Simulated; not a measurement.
# Be8S8Se, PBE: a self-consistent calculation at fixed positions

Program: an electronic-structure code (development build), plane waves with its own PAW datasets. The cell is a crystal's, with a point defect. It was generated, and needn't be a real material.

## Input

Lengths are in Å, energies in eV and positions fractional. Keys for the starting density, mixing and convergence are left out.

```yaml
crystal:
  lattice:
    - [-0.101726, 5.460023, 5.234157]
    - [4.996769, 0.084541, 5.047891]
    - [5.025241, 5.302229, 0.056069]
  atoms:
    - { symbol: Be, position: [0.002533, 0.997769, 0.009773] }
    - { symbol: Be, position: [0.996854, 0.008274, 0.495665] }
    - { symbol: Be, position: [0.004138, 0.490275, 0.004217] }
    - { symbol: Be, position: [0.991021, 0.514442, 0.503481] }
    - { symbol: Be, position: [0.495323, 0.002349, 0.997356] }
    - { symbol: Be, position: [0.503698, 0.992038, 0.511085] }
    - { symbol: Be, position: [0.503331, 0.503666, 0.00198] }
    - { symbol: Be, position: [0.490726, 0.503756, 0.496906] }
    - { symbol: S, position: [0.128245, 0.112744, 0.117041] }
    - { symbol: S, position: [0.134528, 0.120509, 0.618156] }
    - { symbol: S, position: [0.116267, 0.632176, 0.120809] }
    - { symbol: S, position: [0.123876, 0.630458, 0.626384] }
    - { symbol: S, position: [0.616361, 0.138164, 0.123726] }
    - { symbol: S, position: [0.643637, 0.121072, 0.613943] }
    - { symbol: S, position: [0.613791, 0.631256, 0.131405] }
    - { symbol: S, position: [0.623314, 0.623061, 0.620712] }
    - { symbol: Se, position: [0.40554, 0.858138, 0.356586] }
kpoints:
  mp_grid: { grid: [3, 3, 3], shift: [0.5, 0.0, 0.5] }
magnetization:
  spin_polarized: false
scf:
  occupations: { method: fermi_dirac }
  lower_state_search: "off"
hamiltonian:
  pseudopotentials: { kind: paw }
  xc: pbe
basis:
  ecutwfc: 420
```

## Result

- Free energy: -13435.1314 eV per cell, -790.3018 eV per atom (its zero depends on the PAW datasets)
- Energy extrapolated to zero smearing: -13435.0785 eV per cell
- Valence electrons: 80
- k-points at the start of the run: 14
- Spin: not polarised

Electrons near each atom are the smooth valence density's integral over a sphere (radii in Å: Be 1.31, S 1.32, Se 1.40). The spheres may overlap, only waves up to 11 Å⁻¹ are summed, and the values aren't ionic charges.

| Atom | Electrons |
|---|---|
| Be 1 | 1.95 |
| Be 2 | 2.02 |
| Be 3 | 1.80 |
| Be 4 | 1.77 |
| Be 5 | 2.18 |
| Be 6 | 2.05 |
| Be 7 | 1.88 |
| Be 8 | 2.30 |
| S 9 | 5.48 |
| S 10 | 5.39 |
| S 11 | 5.40 |
| S 12 | 5.46 |
| S 13 | 5.45 |
| S 14 | 5.41 |
| S 15 | 5.53 |
| S 16 | 5.48 |
| Se 17 | 15.64 |

Long-wave Fourier components of the smooth valence density, as its integral over the cell times exp(-iG·r), in electrons:

| h k l | d, Å | Re | Im |
|---|---|---|---|
| 1 0 0 | 6.136 | -12.0 | -8.15 |
| 1 1 1 | 5.974 | -10.4 | 9.51 |
| 0 0 1 | 5.899 | -9.13 | -11.5 |
| 0 1 0 | 5.850 | 9.44 | 11.6 |
| 1 0 1 | 5.334 | 1.16 | 13.6 |
| 1 1 0 | 5.108 | -0.16 | -13.8 |
| 0 1 1 | 5.060 | 2.93 | -13.7 |
| 2 1 1 | 3.777 | 12.1 | -2.45 |
| 1 -1 0 | 3.696 | -11.7 | 2.89 |
| 1 1 2 | 3.647 | 12.2 | 1.18 |
| 1 0 -1 | 3.641 | 11.8 | -4.75 |
| 0 1 -1 | 3.607 | -12.0 | 0.06 |
| 1 2 1 | 3.550 | -12.0 | -2.84 |
| 2 0 1 | 3.250 | 6.84 | -11.3 |

This state isn't known to be the ground state.
